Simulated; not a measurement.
# Sr2Cu2O4, r2SCAN: a self-consistent calculation at fixed positions

Program: an electronic-structure code (development build), plane waves with its own PAW datasets. The cell matches entry 2002258 of the Crystallography Open Database, at 1.011 times its volume per atom.

## Input

Lengths are in Å, energies in eV and positions fractional. Keys for the starting density, mixing and convergence are left out.

```yaml
crystal:
  lattice:
    - [1.78923646, 8.19384978, 0.0]
    - [1.78923646, -8.19384978, 0.0]
    - [0.0, 0.0, -3.93581833]
  atoms:
    - { symbol: Sr, position: [0.3314, 0.6686, 0.75] }
    - { symbol: Sr, position: [0.6686, 0.3314, 0.25] }
    - { symbol: Cu, position: [0.061, 0.939, 0.75] }
    - { symbol: Cu, position: [0.939, 0.061, 0.25] }
    - { symbol: O, position: [0.945, 0.055, 0.75] }
    - { symbol: O, position: [0.055, 0.945, 0.25] }
    - { symbol: O, position: [0.178, 0.822, 0.75] }
    - { symbol: O, position: [0.822, 0.178, 0.25] }
kpoints:
  mp_grid: { grid: [5, 5, 5], shift: [0.0, 0.0, 0.5] }
magnetization:
  spin_polarized: true
scf:
  occupations: { method: gaussian, width: 0.0133 }
hamiltonian:
  pseudopotentials: { kind: paw }
  xc: r2scan
total_charge: -1
basis:
  ecutwfc: 500
```

## Result

- Free energy: -22641.5363 eV per cell, -2830.1920 eV per atom (its zero depends on the PAW datasets)
- Energy extrapolated to zero smearing: -22641.5360 eV per cell
- Valence electrons: 83
- k-points at the start of the run: 27
- Spin: collinear
- Total spin moment of the cell: about 1.0 μB

Electrons near each atom are the smooth valence density's integral over a sphere (radii in Å: Sr 1.40, Cu 1.40, O 0.95). The spheres may overlap, only waves up to 11 Å⁻¹ are summed, and the values aren't ionic charges. The spin moments are the program's own, from other spheres that don't overlap.

| Atom | Electrons | Spin moment, μB |
|---|---|---|
| Sr 1 | 8.18 | 0.00 |
| Sr 2 | 8.18 | 0.00 |
| Cu 3 | 19.34 | 0.34 |
| Cu 4 | 19.34 | 0.34 |
| O 5 | 5.76 | 0.14 |
| O 6 | 5.76 | 0.14 |
| O 7 | 5.71 | 0.04 |
| O 8 | 5.71 | 0.04 |

Long-wave Fourier components of the smooth valence density, as its integral over the cell times exp(-iG·r), in electrons:

| h k l | d, Å | Re | Im |
|---|---|---|---|
| 1 -1 0 | 8.194 | 18.9 | 0.00 |
| 2 -2 0 | 4.097 | -5.08 | 0.00 |
| 1 -1 1 | 3.548 | 13.5 | 0.00 |
| 1 -1 -1 | 3.548 | -13.5 | 0.00 |
| 0 1 0 | 3.496 | 36.9 | 0.00 |
| 1 0 0 | 3.496 | 36.9 | 0.00 |
| 1 -2 0 | 2.993 | 16.7 | 0.00 |
| 2 -1 0 | 2.993 | 16.7 | 0.00 |
| 2 -2 1 | 2.838 | 18.8 | 0.00 |
| 2 -2 -1 | 2.838 | -18.8 | 0.00 |
| 3 -3 0 | 2.731 | -6.68 | 0.00 |
| 0 1 1 | 2.614 | -21.7 | 0.00 |
| 0 1 -1 | 2.614 | 21.7 | 0.00 |
| 1 0 1 | 2.614 | 21.7 | 0.00 |

This state isn't known to be the ground state.
